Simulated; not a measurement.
# H4S4Li4F6CdTi, PBE: a self-consistent calculation at fixed positions

Program: an electronic-structure code (development build), plane waves with its own PAW datasets. The cell is a stack of two films. It was generated, and needn't be a real material.

## Input

Lengths are in Å, energies in eV and positions fractional. Keys for the starting density, mixing and convergence are left out.

```yaml
crystal:
  lattice:
    - [5.886141, 0.001511, 0.002147]
    - [-0.28611, -7.781486, 0.003623]
    - [0.002684, -0.003523, 7.361663]
  atoms:
    - { symbol: H, position: [0.566588, 0.359909, 0.16655] }
    - { symbol: H, position: [0.55622, 0.852437, 0.168446] }
    - { symbol: H, position: [0.053767, 0.923623, 0.233898] }
    - { symbol: H, position: [0.064991, 0.411582, 0.10853] }
    - { symbol: S, position: [0.072328, 0.906229, 0.431845] }
    - { symbol: S, position: [0.068715, 0.419057, 0.456683] }
    - { symbol: S, position: [0.564987, 0.174975, 0.151203] }
    - { symbol: S, position: [0.56874, 0.683619, 0.179828] }
    - { symbol: Li, position: [0.811833, 0.671868, 0.459077] }
    - { symbol: Li, position: [0.309499, 0.174177, 0.42681] }
    - { symbol: Li, position: [0.303203, 0.659475, 0.445887] }
    - { symbol: Li, position: [0.827145, 0.15462, 0.444931] }
    - { symbol: F, position: [0.935435, 0.714181, 0.721941] }
    - { symbol: F, position: [0.259648, 0.006382, 0.664784] }
    - { symbol: F, position: [0.571115, 0.344377, 0.72589] }
    - { symbol: F, position: [0.470807, 0.634056, 0.82102] }
    - { symbol: F, position: [0.153651, 0.360083, 0.827284] }
    - { symbol: F, position: [0.827716, 0.002594, 0.801879] }
    - { symbol: Cd, position: [0.431553, 0.425738, 0.947162] }
    - { symbol: Ti, position: [0.415174, 0.9037, 0.956677] }
kpoints:
  mp_grid: { grid: [3, 3, 3], shift: [0.0, 0.5, 0.0] }
magnetization:
  spin_polarized: false
scf:
  occupations: { method: fermi_dirac }
  lower_state_search: "off"
hamiltonian:
  pseudopotentials: { kind: paw }
  xc: pbe
basis:
  ecutwfc: 420
```

## Result

- Free energy: -20091.3923 eV per cell, -1004.5696 eV per atom (its zero depends on the PAW datasets)
- Energy extrapolated to zero smearing: -20091.2097 eV per cell
- Valence electrons: 114
- k-points at the start of the run: 14
- Spin: not polarised

Electrons near each atom are the smooth valence density's integral over a sphere (radii in Å: H 0.66, S 1.32, Li 1.40, F 0.96, Cd 1.40, Ti 1.40). The spheres may overlap, only waves up to 11 Å⁻¹ are summed, and the values aren't ionic charges.

| Atom | Electrons |
|---|---|
| H 1 | 0.70 |
| H 2 | 0.84 |
| H 3 | 0.68 |
| H 4 | 0.41 |
| S 5 | 5.38 |
| S 6 | 5.07 |
| S 7 | 5.40 |
| S 8 | 5.52 |
| Li 9 | 2.81 |
| Li 10 | 2.72 |
| Li 11 | 2.79 |
| Li 12 | 2.55 |
| F 13 | 6.53 |
| F 14 | 6.60 |
| F 15 | 6.70 |
| F 16 | 6.73 |
| F 17 | 6.66 |
| F 18 | 6.49 |
| Cd 19 | 19.50 |
| Ti 20 | 10.27 |

Long-wave Fourier components of the smooth valence density, as its integral over the cell times exp(-iG·r), in electrons:

| h k l | d, Å | Re | Im |
|---|---|---|---|
| 0 1 0 | 7.781 | -8.38 | -1.45 |
| 0 0 1 | 7.362 | 17.5 | 27.8 |
| 1 0 0 | 5.882 | -23.8 | -14.6 |
| 0 1 1 | 5.350 | -9.45 | -8.57 |
| 0 1 -1 | 5.345 | -12.1 | 1.07 |
| 1 -1 0 | 4.778 | 17.5 | -1.34 |
| 1 1 0 | 4.611 | 8.79 | 9.53 |
| 1 0 1 | 4.597 | -28.2 | -7.07 |
| 1 0 -1 | 4.594 | -38.4 | -1.56 |
| 1 -1 1 | 4.008 | 10.6 | 22.9 |
| 1 -1 -1 | 4.008 | 6.70 | 1.07 |
| 1 1 1 | 3.910 | -1.31 | 10.8 |
| 1 1 -1 | 3.906 | 12.5 | 1.54 |
| 0 2 0 | 3.891 | 9.54 | 18.6 |

This state isn't known to be the ground state.
